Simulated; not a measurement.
# TaO, BLYP: a self-consistent calculation at fixed positions

Program: an electronic-structure code (development build), plane waves with its own PAW datasets. The cell is a known structure type with other elements put in, at an estimated volume. It was generated, and needn't be a real material.

## Input

Lengths are in Å, energies in eV and positions fractional. Keys for the starting density, mixing and convergence are left out.

```yaml
crystal:
  lattice:
    - [0.0, 2.167836, 2.167836]
    - [2.167836, 0.0, 2.167836]
    - [2.167836, 2.167836, 0.0]
  atoms:
    - { symbol: Ta, position: [0.0, 0.0, 0.0] }
    - { symbol: O, position: [0.5, 0.5, 0.5] }
kpoints:
  mp_grid: { grid: [7, 7, 7], shift: [0.0, 0.0, 0.0] }
magnetization:
  spin_polarized: false
scf:
  occupations: { method: fermi_dirac }
  lower_state_search: "off"
hamiltonian:
  pseudopotentials: { kind: paw }
  xc: blyp
basis:
  ecutwfc: 420
```

## Result

- Free energy: -10524.3463 eV per cell, -5262.1731 eV per atom (its zero depends on the PAW datasets)
- Energy extrapolated to zero smearing: -10524.3164 eV per cell
- Valence electrons: 19
- k-points at the start of the run: 20
- Spin: not polarised

Electrons near each atom are the smooth valence density's integral over a sphere (radii in Å: Ta 1.40, O 0.95). The spheres may overlap, only waves up to 11 Å⁻¹ are summed, and the values aren't ionic charges.

| Atom | Electrons |
|---|---|
| Ta 1 | 11.75 |
| O 2 | 5.92 |

Long-wave Fourier components of the smooth valence density, as its integral over the cell times exp(-iG·r), in electrons:

| h k l | d, Å | Re | Im |
|---|---|---|---|
| 0 0 1 | 2.503 | 1.36 | 0.00 |
| 0 1 0 | 2.503 | 1.36 | 0.00 |
| 1 0 0 | 2.503 | 1.36 | 0.00 |
| 1 1 1 | 2.503 | 1.36 | 0.00 |
| 0 1 1 | 2.168 | 7.41 | 0.00 |
| 1 0 1 | 2.168 | 7.41 | 0.00 |
| 1 1 0 | 2.168 | 7.41 | 0.00 |
| 0 1 -1 | 1.533 | 3.66 | 0.00 |
| 1 0 -1 | 1.533 | 3.66 | 0.00 |
| 1 1 2 | 1.533 | 3.66 | 0.00 |
| 1 2 1 | 1.533 | 3.66 | 0.00 |
| 1 -1 0 | 1.533 | 3.66 | 0.00 |
| 2 1 1 | 1.533 | 3.66 | 0.00 |
| 0 1 2 | 1.307 | -0.54 | 0.00 |

This state isn't known to be the ground state.
